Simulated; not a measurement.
# V4O10, a composed functional +U: a self-consistent calculation at fixed positions

Program: an electronic-structure code (development build), plane waves with its own PAW datasets. The cell is strained, with displaced atoms. It was generated, and needn't be a real material.

## Input

Lengths are in Å, energies in eV and positions fractional. Keys for the starting density, mixing and convergence are left out.

```yaml
crystal:
  lattice:
    - [11.4405074, 0.02023618, -0.03081064]
    - [0.00768552, 4.3326888, 0.0112849]
    - [-0.0095411, 0.00920134, 3.52057314]
  atoms:
    - { symbol: V, position: [0.14256911, 0.0854956, 0.00203123], spin: 2.0 }
    - { symbol: V, position: [0.35152771, 0.89598209, 0.50433021], spin: 2.0 }
    - { symbol: V, position: [0.85490629, 0.09791945, 0.00187676], spin: 2.0 }
    - { symbol: V, position: [0.64738734, 0.91267531, 0.50463295], spin: 2.0 }
    - { symbol: O, position: [0.15670575, 0.46302193, 0.93313072] }
    - { symbol: O, position: [0.34426405, 0.54763728, 0.4207422] }
    - { symbol: O, position: [0.84355019, 0.46164777, 0.9142333] }
    - { symbol: O, position: [0.65390717, 0.56000142, 0.42776968] }
    - { symbol: O, position: [0.4996026, 0.83753013, 0.60476145] }
    - { symbol: O, position: [0.00191333, 0.17283866, 0.10273901] }
    - { symbol: O, position: [0.19750736, 0.03246911, 0.46290387] }
    - { symbol: O, position: [0.29832952, 0.96442012, 0.96444219] }
    - { symbol: O, position: [0.80186771, 0.03036589, 0.45407881] }
    - { symbol: O, position: [0.69617984, 0.95905599, 0.95124081] }
kpoints:
  mp_grid: { grid: [2, 4, 5], shift: [0.0, 0.0, 0.5] }
magnetization:
  spin_polarized: true
scf:
  occupations: { method: fermi_dirac }
hamiltonian:
  pseudopotentials: { kind: paw }
  xc: { exchange: { rpbe: 0.56, pbe: 0.44 }, correlation: pbesol }
  hubbard:
    projectors: all-electron-ortho-atomic
    sites: [{ species: V, l: d, u_eff: 4.75 }]
basis:
  ecutwfc: 420
```

## Result

- Free energy: -17352.8771 eV per cell, -1239.4912 eV per atom (its zero depends on the PAW datasets)
- Energy extrapolated to zero smearing: -17352.8769 eV per cell
- Valence electrons: 112
- k-points at the start of the run: 22
- Spin: collinear, with every site's spin moment under 0.01 μB

Electrons near each atom are the smooth valence density's integral over a sphere (radii in Å: V 1.40, O 0.95). The spheres may overlap, only waves up to 11 Å⁻¹ are summed, and the values aren't ionic charges.

| Atom | Electrons |
|---|---|
| V 1 | 14.60 |
| V 2 | 14.95 |
| V 3 | 14.56 |
| V 4 | 15.11 |
| O 5 | 5.64 |
| O 6 | 5.79 |
| O 7 | 5.69 |
| O 8 | 5.78 |
| O 9 | 5.84 |
| O 10 | 5.88 |
| O 11 | 5.89 |
| O 12 | 5.89 |
| O 13 | 5.90 |
| O 14 | 5.92 |

Long-wave Fourier components of the smooth valence density, as its integral over the cell times exp(-iG·r), in electrons:

| h k l | d, Å | Re | Im |
|---|---|---|---|
| 1 0 0 | 11.440 | 0.46 | -0.14 |
| 2 0 0 | 5.720 | -26.5 | -0.64 |
| 0 1 0 | 4.333 | 38.4 | 1.71 |
| 1 1 0 | 4.057 | 0.87 | -26.6 |
| 1 -1 0 | 4.047 | -0.53 | 27.1 |
| 3 0 0 | 3.813 | 0.30 | 0.11 |
| 0 0 1 | 3.521 | -0.01 | 0.42 |
| 2 1 0 | 3.460 | -10.8 | -2.67 |
| 2 -1 0 | 3.448 | -11.2 | 0.05 |
| 1 0 -1 | 3.370 | 33.1 | 2.86 |
| 1 0 1 | 3.360 | 31.6 | -3.44 |
| 2 0 -1 | 3.005 | 0.54 | -0.19 |
| 2 0 1 | 2.991 | 0.70 | -0.51 |
| 3 1 0 | 2.868 | 0.04 | 16.6 |

This state isn't known to be the ground state.
